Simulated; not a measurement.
# Al6Zr2, PBE: a self-consistent calculation at fixed positions

Program: an electronic-structure code (development build), plane waves with its own PAW datasets. The cell matches entry 2100751 of the Crystallography Open Database, at 1.047 times its volume per atom.

## Input

Lengths are in Å, energies in eV and positions fractional. Keys for the starting density, mixing and convergence are left out.

```yaml
crystal:
  lattice:
    - [0.0, 4.060947, 0.0]
    - [4.060947, 0.0, 0.0]
    - [2.030474, 2.030474, -8.774704]
  atoms:
    - { symbol: Al, position: [0.5, 0.0, 0.0] }
    - { symbol: Al, position: [0.0, 0.5, 0.0] }
    - { symbol: Al, position: [0.75, 0.25, 0.5] }
    - { symbol: Al, position: [0.25, 0.75, 0.5] }
    - { symbol: Al, position: [0.37498, 0.37498, 0.25004] }
    - { symbol: Al, position: [0.62502, 0.62502, 0.74996] }
    - { symbol: Zr, position: [0.11886, 0.11886, 0.76228] }
    - { symbol: Zr, position: [0.88114, 0.88114, 0.23772] }
kpoints:
  mp_grid: { grid: [5, 5, 2], shift: [0.5, 0.5, 0.5] }
magnetization:
  spin_polarized: false
scf:
  occupations: { method: fermi_dirac }
  lower_state_search: "off"
hamiltonian:
  pseudopotentials: { kind: paw }
  xc: pbe
basis:
  ecutwfc: 420
```

## Result

- Free energy: -11596.5808 eV per cell, -1449.5726 eV per atom (its zero depends on the PAW datasets)
- Energy extrapolated to zero smearing: -11596.5437 eV per cell
- Valence electrons: 42
- k-points at the start of the run: 15
- Spin: not polarised

Electrons near each atom are the smooth valence density's integral over a sphere (radii in Å: Al 1.40, Zr 1.40). The spheres may overlap, only waves up to 11 Å⁻¹ are summed, and the values aren't ionic charges.

| Atom | Electrons |
|---|---|
| Al 1 | 2.18 |
| Al 2 | 2.18 |
| Al 3 | 2.06 |
| Al 4 | 2.06 |
| Al 5 | 2.15 |
| Al 6 | 2.15 |
| Zr 7 | 10.14 |
| Zr 8 | 10.14 |

Long-wave Fourier components of the smooth valence density, as its integral over the cell times exp(-iG·r), in electrons:

| h k l | d, Å | Re | Im |
|---|---|---|---|
| 0 0 1 | 8.775 | 1.67 | 0.00 |
| 0 0 2 | 4.387 | -13.8 | 0.00 |
| 0 1 0 | 3.956 | 9.78 | 0.00 |
| 0 1 1 | 3.956 | 9.78 | 0.00 |
| 1 0 0 | 3.956 | 9.78 | 0.00 |
| 1 0 1 | 3.956 | 9.78 | 0.00 |
| 0 1 2 | 3.336 | -7.17 | 0.00 |
| 0 1 -1 | 3.336 | -7.17 | 0.00 |
| 1 0 2 | 3.336 | -7.17 | 0.00 |
| 1 0 -1 | 3.336 | -7.17 | 0.00 |
| 0 0 3 | 2.925 | -2.66 | 0.00 |
| 1 1 1 | 2.872 | 10.3 | 0.00 |
| 1 -1 0 | 2.872 | 10.3 | 0.00 |
| 1 1 0 | 2.729 | 0.76 | 0.00 |

This state isn't known to be the ground state.
